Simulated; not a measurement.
# Sr2Fe2O4, r2SCAN: a self-consistent calculation at fixed positions

Program: an electronic-structure code (development build), plane waves with its own PAW datasets. The cell matches entry 4124111 of the Crystallography Open Database, at 1.037 times its volume per atom.

## Input

Lengths are in Å, energies in eV and positions fractional. Keys for the starting density, mixing and convergence are left out.

```yaml
crystal:
  lattice:
    - [4.03975854, 0.0, 0.0]
    - [0.0, 4.03975854, 0.0]
    - [0.0, 0.0, 7.03440099]
  atoms:
    - { symbol: Sr, position: [0.5, 0.5, 0.25], spin: 0.0 }
    - { symbol: Sr, position: [0.5, 0.5, 0.75], spin: 0.0 }
    - { symbol: Fe, position: [0.0, 0.0, 0.0], spin: 4.0 }
    - { symbol: Fe, position: [0.0, 0.0, 0.5], spin: 4.0 }
    - { symbol: O, position: [0.5, 0.0, 0.0], spin: 0.0 }
    - { symbol: O, position: [0.5, 0.0, 0.5], spin: 0.0 }
    - { symbol: O, position: [0.0, 0.5, 0.0], spin: 0.0 }
    - { symbol: O, position: [0.0, 0.5, 0.5], spin: 0.0 }
kpoints:
  mp_grid: { grid: [5, 5, 3], shift: [0.5, 0.5, 0.5] }
magnetization:
  spin_polarized: true
scf:
  occupations: { method: fermi_dirac, width: 0.0496 }
hamiltonian:
  pseudopotentials: { kind: paw }
  xc: r2scan
basis:
  ecutwfc: 500
```

## Result

- Free energy: -18363.4750 eV per cell, -2295.4344 eV per atom (its zero depends on the PAW datasets)
- Energy extrapolated to zero smearing: -18363.4693 eV per cell
- Valence electrons: 76
- k-points at the start of the run: 12
- Spin: collinear
- Total spin moment of the cell: about 7.8 μB

Electrons near each atom are the smooth valence density's integral over a sphere (radii in Å: Sr 1.40, Fe 1.40, O 0.95). The spheres may overlap, only waves up to 11 Å⁻¹ are summed, and the values aren't ionic charges. The spin moments are the program's own, from other spheres that don't overlap.

| Atom | Electrons | Spin moment, μB |
|---|---|---|
| Sr 1 | 8.09 | -0.01 |
| Sr 2 | 8.09 | -0.01 |
| Fe 3 | 15.56 | 3.38 |
| Fe 4 | 15.56 | 3.38 |
| O 5 | 5.70 | 0.17 |
| O 6 | 5.70 | 0.17 |
| O 7 | 5.70 | 0.17 |
| O 8 | 5.70 | 0.17 |

Long-wave Fourier components of the smooth valence density, as its integral over the cell times exp(-iG·r), in electrons:

| h k l | d, Å | Re | Im |
|---|---|---|---|
| 0 1 0 | 4.040 | 13.3 | 0.00 |
| 1 0 0 | 4.040 | 13.3 | 0.00 |
| 0 0 2 | 3.517 | 33.2 | 0.00 |
| 1 1 0 | 2.857 | 13.2 | 0.00 |
| 1 -1 0 | 2.857 | 13.2 | 0.00 |
| 0 1 2 | 2.653 | 28.8 | 0.00 |
| 0 1 -2 | 2.653 | 28.8 | 0.00 |
| 1 0 2 | 2.653 | 28.8 | 0.00 |
| 1 0 -2 | 2.653 | 28.8 | 0.00 |
| 1 1 2 | 2.217 | -1.33 | 0.00 |
| 1 1 -2 | 2.217 | -1.33 | 0.00 |
| 1 -1 2 | 2.217 | -1.33 | 0.00 |
| 1 -1 -2 | 2.217 | -1.33 | 0.00 |
| 0 2 0 | 2.020 | 34.3 | 0.00 |

This state isn't known to be the ground state.
